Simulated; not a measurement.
# CrN2Br2, PBEsol with spin-orbit coupling: a self-consistent calculation at fixed positions

Program: an electronic-structure code (development build), plane waves with its own PAW datasets. The cell is a known structure type with other elements put in, at an estimated volume. It was generated, and needn't be a real material.

## Input

Lengths are in Å, energies in eV and positions fractional. Keys for the starting density, mixing and convergence are left out.

```yaml
crystal:
  lattice:
    - [-3.9495774, 0.0, 0.0]
    - [0.0, -4.08824304, 4.08824304]
    - [0.0, 4.08824304, 4.08824304]
  atoms:
    - { symbol: Cr, position: [0.0, 0.0, 0.0], spin: 4.0, spin_axis: [-0.8511, -0.31138, -0.42269] }
    - { symbol: "N", position: [0.0, 0.75, 0.25] }
    - { symbol: "N", position: [0.0, 0.25, 0.75] }
    - { symbol: Br, position: [0.5, 0.233, 0.233] }
    - { symbol: Br, position: [0.5, 0.767, 0.767] }
kpoints:
  mp_grid: { grid: [5, 3, 3], shift: [0.5, 0.5, 0.5] }
magnetization:
  noncollinear: true
  spin_orbit: true
scf:
  occupations: { method: fermi_dirac }
hamiltonian:
  pseudopotentials: { kind: paw_fr }
  xc: pbesol
basis:
  ecutwfc: 420
```

## Result

- Free energy: -9573.2877 eV per cell, -1914.6575 eV per atom (its zero depends on the PAW datasets)
- Valence electrons: 38
- Spin: spinor wavefunctions
- Total spin moment of the cell: about (0.0, 0.0, 2.0) μB

Electrons near each atom are the smooth valence density's integral over a sphere (radii in Å: Cr 1.40, N 1.02, Br 1.40). The spheres may overlap, only waves up to 11 Å⁻¹ are summed, and the values aren't ionic charges. The spin moments are the program's own, under a smooth weight round each atom that overlaps its neighbours', so an atom can show some of a neighbour's spin and they needn't add up to the total.

| Atom | Electrons | Spin moment (x, y, z), μB |
|---|---|---|
| Cr 1 | 13.08 | 0.03, 0.01, -2.39 |
| N 2 | 4.20 | -0.02, -0.01, 1.75 |
| N 3 | 4.20 | -0.02, -0.01, 1.75 |
| Br 4 | 5.93 | 0.00, 0.00, 0.16 |
| Br 5 | 5.93 | 0.00, 0.00, 0.16 |

Long-wave Fourier components of the smooth valence density, as its integral over the cell times exp(-iG·r), in electrons:

| h k l | d, Å | Re | Im |
|---|---|---|---|
| 0 0 1 | 5.782 | 13.3 | 0.00 |
| 0 1 0 | 5.782 | 13.3 | 0.00 |
| 0 1 1 | 4.088 | 10.3 | 0.00 |
| 0 1 -1 | 4.088 | 11.5 | 0.00 |
| 1 0 0 | 3.950 | 10.0 | 0.00 |
| 1 0 1 | 3.261 | 9.01 | 0.00 |
| 1 0 -1 | 3.261 | 9.01 | 0.00 |
| 1 1 0 | 3.261 | 9.01 | 0.00 |
| 1 -1 0 | 3.261 | 9.01 | 0.00 |
| 0 0 2 | 2.891 | -2.17 | 0.00 |
| 0 2 0 | 2.891 | -2.17 | 0.00 |
| 1 1 1 | 2.841 | 20.1 | 0.00 |
| 1 1 -1 | 2.841 | -2.15 | 0.00 |
| 1 -1 1 | 2.841 | -2.15 | 0.00 |

This state isn't known to be the ground state.
